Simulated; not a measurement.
# Cl8BiI2, PBE: a self-consistent calculation at fixed positions

Program: an electronic-structure code (development build), plane waves with its own PAW datasets. The cell is a crystal's, with a point defect. It was generated, and needn't be a real material.

## Input

Lengths are in Å, energies in eV and positions fractional. Keys for the starting density, mixing and convergence are left out.

```yaml
crystal:
  lattice:
    - [6.953004, 0.01156, -0.016213]
    - [1.032923, 6.870829, -0.017637]
    - [0.936115, 0.063013, 7.580254]
  atoms:
    - { symbol: Cl, position: [0.514461, 0.25973, 0.895228] }
    - { symbol: Cl, position: [0.486205, 0.757699, 0.082253] }
    - { symbol: Cl, position: [0.832958, 0.20478, 0.485257] }
    - { symbol: Cl, position: [0.152288, 0.788875, 0.537627] }
    - { symbol: Cl, position: [0.703834, 0.708698, 0.424511] }
    - { symbol: Cl, position: [0.26833, 0.250781, 0.585161] }
    - { symbol: Bi, position: [0.984803, 0.485423, 0.50986] }
    - { symbol: I, position: [0.971536, 0.984535, 0.980768] }
    - { symbol: I, position: [0.339931, 0.761269, 0.828851] }
    - { symbol: Cl, position: [0.139034, 0.467961, 0.182235] }
    - { symbol: Cl, position: [0.861794, 0.520785, 0.796223] }
kpoints:
  mp_grid: { grid: [3, 3, 3], shift: [0.5, 0.0, 0.0] }
magnetization:
  spin_polarized: false
scf:
  occupations: { method: fermi_dirac }
  lower_state_search: "off"
hamiltonian:
  pseudopotentials: { kind: paw }
  xc: pbe
basis:
  ecutwfc: 420
```

## Result

- Free energy: -36059.4855 eV per cell, -3278.1350 eV per atom (its zero depends on the PAW datasets)
- Energy extrapolated to zero smearing: -36059.3535 eV per cell
- Valence electrons: 105
- k-points at the start of the run: 14
- Spin: not polarised

Electrons near each atom are the smooth valence density's integral over a sphere (radii in Å: Cl 1.28, Bi 1.40, I 1.40). The spheres may overlap, only waves up to 11 Å⁻¹ are summed, and the values aren't ionic charges.

| Atom | Electrons |
|---|---|
| Cl 1 | 5.96 |
| Cl 2 | 6.18 |
| Cl 3 | 6.21 |
| Cl 4 | 6.17 |
| Cl 5 | 6.18 |
| Cl 6 | 6.14 |
| Bi 7 | 12.96 |
| I 8 | 14.87 |
| I 9 | 14.92 |
| Cl 10 | 6.10 |
| Cl 11 | 6.29 |

Long-wave Fourier components of the smooth valence density, as its integral over the cell times exp(-iG·r), in electrons:

| h k l | d, Å | Re | Im |
|---|---|---|---|
| 0 0 1 | 7.582 | 0.87 | 18.3 |
| 0 1 0 | 6.869 | -7.27 | 14.4 |
| 1 0 0 | 6.826 | 19.3 | -8.59 |
| 1 0 1 | 5.400 | -4.06 | -9.00 |
| 1 1 0 | 5.247 | 5.97 | -8.25 |
| 0 1 1 | 5.106 | 15.9 | 11.1 |
| 0 1 -1 | 5.076 | 24.1 | 7.02 |
| 1 0 -1 | 4.799 | -19.1 | -1.46 |
| 1 1 1 | 4.521 | 29.4 | 13.6 |
| 1 -1 0 | 4.518 | -11.6 | 6.56 |
| 1 1 -1 | 4.135 | 18.6 | -7.05 |
| 1 -1 1 | 4.014 | 21.6 | -3.94 |
| 0 0 2 | 3.791 | 24.3 | 9.63 |
| 1 -1 -1 | 3.760 | 3.71 | 13.4 |

This state isn't known to be the ground state.
